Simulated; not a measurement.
# Li2Ta2O6, a composed functional: a self-consistent calculation at fixed positions

Program: an electronic-structure code (development build), plane waves with its own PAW datasets. The cell is strained, with displaced atoms. It was generated, and needn't be a real material.

## Input

Lengths are in Å, energies in eV and positions fractional. Keys for the starting density, mixing and convergence are left out.

```yaml
crystal:
  lattice:
    - [2.643045, 4.610233, -0.082693]
    - [-2.612199, 4.592424, -0.091751]
    - [-0.002208, -3.157331, 4.781363]
  atoms:
    - { symbol: Li, position: [0.257911, 0.3429, 0.827358] }
    - { symbol: Li, position: [0.755598, 0.82343, 0.40238] }
    - { symbol: Ta, position: [0.990524, 0.040166, 0.992085] }
    - { symbol: Ta, position: [0.570619, 0.452596, 0.481786] }
    - { symbol: O, position: [0.106647, 0.371339, 0.200807] }
    - { symbol: O, position: [0.759928, 0.072081, 0.19988] }
    - { symbol: O, position: [0.340346, 0.772128, 0.224462] }
    - { symbol: O, position: [0.227473, 0.834969, 0.692918] }
    - { symbol: O, position: [0.910035, 0.596494, 0.723257] }
    - { symbol: O, position: [0.606443, 0.239063, 0.683674] }
kpoints:
  mp_grid: { grid: [4, 4, 4], shift: [0.5, 0.0, 0.5] }
magnetization:
  spin_polarized: false
scf:
  occupations: { method: fermi_dirac }
  lower_state_search: "off"
hamiltonian:
  pseudopotentials: { kind: paw }
  xc: { exchange: { slater: 0.11, pbe: 0.89 }, correlation: pbesol }
basis:
  ecutwfc: 420
```

## Result

- Free energy: -23637.8043 eV per cell, -2363.7804 eV per atom (its zero depends on the PAW datasets)
- Energy extrapolated to zero smearing: -23637.8043 eV per cell
- Valence electrons: 68
- k-points at the start of the run: 32
- Spin: not polarised

Electrons near each atom are the smooth valence density's integral over a sphere (radii in Å: Li 1.40, Ta 1.40, O 0.95). The spheres may overlap, only waves up to 11 Å⁻¹ are summed, and the values aren't ionic charges.

| Atom | Electrons |
|---|---|
| Li 1 | 3.75 |
| Li 2 | 3.30 |
| Ta 3 | 11.85 |
| Ta 4 | 11.58 |
| O 5 | 5.79 |
| O 6 | 5.74 |
| O 7 | 5.68 |
| O 8 | 5.62 |
| O 9 | 5.79 |
| O 10 | 5.80 |

Long-wave Fourier components of the smooth valence density, as its integral over the cell times exp(-iG·r), in electrons:

| h k l | d, Å | Re | Im |
|---|---|---|---|
| 0 0 1 | 4.721 | -1.57 | -0.15 |
| 1 1 -1 | 4.423 | 1.18 | -0.78 |
| 1 0 0 | 4.335 | 3.57 | 2.56 |
| 0 1 0 | 4.304 | 0.48 | -3.06 |
| 1 0 -1 | 3.871 | 16.5 | -6.69 |
| 0 1 -1 | 3.866 | 14.8 | 0.47 |
| 1 1 0 | 3.792 | 16.0 | 2.30 |
| 1 1 -2 | 2.858 | 8.77 | 0.09 |
| 1 0 1 | 2.779 | 12.4 | -3.86 |
| 0 1 1 | 2.765 | 9.70 | -5.61 |
| 2 1 -1 | 2.656 | 2.87 | -3.34 |
| 1 2 -1 | 2.640 | 2.33 | -2.07 |
| 1 -1 0 | 2.628 | -0.95 | -0.23 |
| 0 1 -2 | 2.429 | 2.36 | -1.55 |

This state isn't known to be the ground state.
